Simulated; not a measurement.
# Pb2In4S8, a composed functional: a self-consistent calculation at fixed positions

Program: an electronic-structure code (development build), plane waves with its own PAW datasets. The cell is a known structure type with other elements put in, at an estimated volume. It was generated, and needn't be a real material.

## Input

Lengths are in Å, energies in eV and positions fractional. Keys for the starting density, mixing and convergence are left out.

```yaml
crystal:
  lattice:
    - [0.0, 5.576802, 5.576802]
    - [5.576802, 0.0, 5.576802]
    - [5.576802, 5.576802, 0.0]
  atoms:
    - { symbol: Pb, position: [0.0, 0.0, 0.0] }
    - { symbol: Pb, position: [0.25, 0.25, 0.25] }
    - { symbol: In, position: [0.625, 0.625, 0.625] }
    - { symbol: In, position: [0.125, 0.625, 0.625] }
    - { symbol: In, position: [0.625, 0.625, 0.125] }
    - { symbol: In, position: [0.625, 0.125, 0.625] }
    - { symbol: S, position: [0.384, 0.384, 0.384] }
    - { symbol: S, position: [0.402, 0.866, 0.866] }
    - { symbol: S, position: [0.384, 0.384, 0.848] }
    - { symbol: S, position: [0.866, 0.402, 0.866] }
    - { symbol: S, position: [0.848, 0.384, 0.384] }
    - { symbol: S, position: [0.866, 0.866, 0.866] }
    - { symbol: S, position: [0.384, 0.848, 0.384] }
    - { symbol: S, position: [0.866, 0.866, 0.402] }
kpoints:
  mp_grid: { grid: [3, 3, 3], shift: [0.0, 0.0, 0.0] }
magnetization:
  spin_polarized: false
scf:
  occupations: { method: cold, width: 0.0104 }
  lower_state_search: "off"
hamiltonian:
  pseudopotentials: { kind: paw }
  xc: { exchange: r2scan, correlation: pbe }
basis:
  ecutwfc: 500
```

## Result

- Free energy: -53540.1127 eV per cell, -3824.2938 eV per atom (its zero depends on the PAW datasets)
- Energy extrapolated to zero smearing: -53540.1127 eV per cell
- Valence electrons: 128
- k-points at the start of the run: 4
- Spin: not polarised

Electrons near each atom are the smooth valence density's integral over a sphere (radii in Å: Pb 1.40, In 1.40, S 1.32). The spheres may overlap, only waves up to 11 Å⁻¹ are summed, and the values aren't ionic charges.

| Atom | Electrons |
|---|---|
| Pb 1 | 12.08 |
| Pb 2 | 12.08 |
| In 3 | 11.23 |
| In 4 | 11.23 |
| In 5 | 11.23 |
| In 6 | 11.23 |
| S 7 | 5.39 |
| S 8 | 5.39 |
| S 9 | 5.39 |
| S 10 | 5.39 |
| S 11 | 5.39 |
| S 12 | 5.39 |
| S 13 | 5.39 |
| S 14 | 5.39 |

Long-wave Fourier components of the smooth valence density, as its integral over the cell times exp(-iG·r), in electrons:

| h k l | d, Å | Re | Im |
|---|---|---|---|
| 0 1 0 | 6.439 | -6.42 | 6.42 |
| 1 0 0 | 6.439 | -6.42 | 6.42 |
| 1 1 1 | 6.439 | -6.42 | -6.42 |
| 0 0 1 | 6.439 | -6.42 | 6.42 |
| 1 1 2 | 3.943 | 19.2 | 0.00 |
| 1 2 1 | 3.943 | 19.2 | 0.00 |
| 1 -1 0 | 3.943 | 19.2 | 0.00 |
| 2 1 1 | 3.943 | 19.2 | 0.00 |
| 0 1 -1 | 3.943 | 19.2 | 0.00 |
| 1 0 -1 | 3.943 | 19.2 | 0.00 |
| 2 2 1 | 3.363 | 19.4 | -19.4 |
| 0 1 2 | 3.363 | 19.4 | 19.4 |
| 0 2 1 | 3.363 | 19.4 | 19.4 |
| 1 0 2 | 3.363 | 19.4 | 19.4 |

This state isn't known to be the ground state.
